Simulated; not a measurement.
# Cl8Se8Nb4, r2SCAN: a self-consistent calculation at fixed positions

Program: an electronic-structure code (development build), plane waves with its own PAW datasets. The cell is a slab in vacuum. It was generated, and needn't be a real material.

## Input

Lengths are in Å, energies in eV and positions fractional. Keys for the starting density, mixing and convergence are left out.

```yaml
crystal:
  lattice:
    - [6.388242, 0.0, 0.0]
    - [-3.210473, -6.611615, 0.0]
    - [0.0, 0.0, 22.150487]
  atoms:
    - { symbol: Cl, position: [0.292148, 0.340882, 0.164828] }
    - { symbol: Cl, position: [0.936805, 0.565936, 0.414107] }
    - { symbol: Cl, position: [0.040929, 0.003899, 0.237022] }
    - { symbol: Cl, position: [0.705771, 0.2362, 0.487001] }
    - { symbol: Se, position: [0.786649, 0.786292, 0.118675] }
    - { symbol: Se, position: [0.339982, 0.970295, 0.360087] }
    - { symbol: Se, position: [0.020396, 0.389266, 0.06051] }
    - { symbol: Se, position: [0.613398, 0.572344, 0.306138] }
    - { symbol: Cl, position: [0.866334, 0.381314, 0.198028] }
    - { symbol: Cl, position: [0.483007, 0.598628, 0.4462] }
    - { symbol: Cl, position: [0.538963, 0.969096, 0.203321] }
    - { symbol: Cl, position: [0.16979, 0.152686, 0.442737] }
    - { symbol: Se, position: [0.154545, 0.957605, 0.092681] }
    - { symbol: Se, position: [0.777894, 0.146799, 0.336868] }
    - { symbol: Se, position: [0.638913, 0.179182, 0.050647] }
    - { symbol: Se, position: [0.245427, 0.446586, 0.308556] }
    - { symbol: Nb, position: [0.932101, 0.15054, 0.1338], spin: 1.0 }
    - { symbol: Nb, position: [0.521653, 0.347503, 0.381417], spin: 1.0 }
    - { symbol: Nb, position: [0.895859, 0.027621, 0.010887], spin: 1.0 }
    - { symbol: Nb, position: [0.446337, 0.256552, 0.269895], spin: 1.0 }
kpoints:
  mp_grid: { grid: [3, 3, 1], shift: [0.0, 0.5, 0.0] }
magnetization:
  spin_polarized: true
scf:
  occupations: { method: fermi_dirac }
hamiltonian:
  pseudopotentials: { kind: paw }
  xc: r2scan
basis:
  ecutwfc: 500
```

## Result

- Free energy: -70755.1977 eV per cell, -3537.7599 eV per atom (its zero depends on the PAW datasets)
- Energy extrapolated to zero smearing: -70755.0868 eV per cell
- Valence electrons: 236
- k-points at the start of the run: 5
- Spin: collinear

Electrons near each atom are the smooth valence density's integral over a sphere (radii in Å: Cl 1.28, Se 1.40, Nb 1.40). The spheres may overlap, only waves up to 11 Å⁻¹ are summed, and the values aren't ionic charges. The spin moments are the program's own, from other spheres that don't overlap.

| Atom | Electrons | Spin moment, μB |
|---|---|---|
| Cl 1 | 6.45 | 0.00 |
| Cl 2 | 6.13 | 0.24 |
| Cl 3 | 6.27 | 0.00 |
| Cl 4 | 6.01 | 0.46 |
| Se 5 | 15.23 | -0.01 |
| Se 6 | 14.91 | 0.05 |
| Se 7 | 15.40 | 0.01 |
| Se 8 | 15.88 | 0.01 |
| Cl 9 | 6.31 | -0.01 |
| Cl 10 | 6.22 | 0.02 |
| Cl 11 | 6.21 | 0.00 |
| Cl 12 | 6.16 | 0.07 |
| Se 13 | 15.27 | -0.01 |
| Se 14 | 14.84 | 0.09 |
| Se 15 | 15.22 | 0.00 |
| Se 16 | 15.38 | 0.01 |
| Nb 17 | 11.85 | -0.09 |
| Nb 18 | 11.69 | 0.00 |
| Nb 19 | 11.31 | 0.94 |
| Nb 20 | 11.61 | -0.01 |

Long-wave Fourier components of the smooth valence density, as the integral over the cell of the density times exp(-iG·r), in electrons:

| h k l | d, Å | Re | Im |
|---|---|---|---|
| 0 0 1 | 22.151 | 17.6 | -152 |
| 0 0 2 | 11.075 | -2.91 | 1.72 |
| 0 0 3 | 7.383 | 39.9 | -58.9 |
| 0 1 0 | 6.612 | 17.0 | -56.0 |
| 0 1 1 | 6.335 | -2.90 | -5.63 |
| 0 1 -1 | 6.335 | 62.5 | 1.63 |
| 1 -1 0 | 5.758 | 12.5 | 2.67 |
| 1 0 0 | 5.747 | 1.28 | 17.7 |
| 0 1 2 | 5.677 | 22.4 | -28.9 |
| 0 1 -2 | 5.677 | 10.1 | 22.5 |
| 1 -1 1 | 5.572 | -0.43 | 2.74 |
| 1 -1 -1 | 5.572 | 2.31 | 33.3 |
| 1 0 1 | 5.562 | 46.7 | 25.6 |
| 1 0 -1 | 5.562 | 39.0 | 7.07 |

This state isn't known to be the ground state.
